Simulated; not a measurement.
# ThIn3, PBE: a self-consistent calculation at fixed positions

Program: an electronic-structure code (development build), plane waves with its own PAW datasets. The cell matches entry 1539567 of the Crystallography Open Database, at 0.984 times its volume per atom.

## Input

Lengths are in Å, energies in eV and positions fractional. Keys for the starting density, mixing and convergence are left out.

```yaml
crystal:
  lattice:
    - [4.933205, 0.0, 0.0]
    - [0.0, 4.933205, 0.0]
    - [0.0, 0.0, 4.933205]
  atoms:
    - { symbol: Th, position: [0.0, 0.0, 0.0] }
    - { symbol: In, position: [0.0, 0.5, 0.5] }
    - { symbol: In, position: [0.5, 0.0, 0.5] }
    - { symbol: In, position: [0.5, 0.5, 0.0] }
kpoints:
  mp_grid: { grid: [4, 4, 4], shift: [0.0, 0.0, 0.0] }
magnetization:
  spin_polarized: false
scf:
  occupations: { method: fermi_dirac }
  lower_state_search: "off"
hamiltonian:
  pseudopotentials: { kind: paw }
  xc: pbe
basis:
  ecutwfc: 420
```

## Result

- Free energy: -30028.4213 eV per cell, -7507.1053 eV per atom (its zero depends on the PAW datasets)
- Energy extrapolated to zero smearing: -30028.3572 eV per cell
- Valence electrons: 51
- k-points at the start of the run: 10
- Spin: not polarised

Electrons near each atom are the smooth valence density's integral over a sphere (radii in Å: Th 1.40, In 1.40). The spheres may overlap, only waves up to 11 Å⁻¹ are summed, and the values aren't ionic charges.

| Atom | Electrons |
|---|---|
| Th 1 | 8.43 |
| In 2 | 11.38 |
| In 3 | 11.38 |
| In 4 | 11.38 |

Long-wave Fourier components of the smooth valence density, as its integral over the cell times exp(-iG·r), in electrons:

| h k l | d, Å | Re | Im |
|---|---|---|---|
| 0 0 1 | 4.933 | -2.81 | 0.00 |
| 0 1 0 | 4.933 | -2.81 | 0.00 |
| 1 0 0 | 4.933 | -2.81 | 0.00 |
| 0 1 1 | 3.488 | -3.68 | 0.00 |
| 0 1 -1 | 3.488 | -3.68 | 0.00 |
| 1 0 1 | 3.488 | -3.68 | 0.00 |
| 1 0 -1 | 3.488 | -3.68 | 0.00 |
| 1 1 0 | 3.488 | -3.68 | 0.00 |
| 1 -1 0 | 3.488 | -3.68 | 0.00 |
| 1 1 1 | 2.848 | 24.8 | 0.00 |
| 1 1 -1 | 2.848 | 24.8 | 0.00 |
| 1 -1 1 | 2.848 | 24.8 | 0.00 |
| 1 -1 -1 | 2.848 | 24.8 | 0.00 |
| 0 0 2 | 2.467 | 20.9 | 0.00 |

This state isn't known to be the ground state.
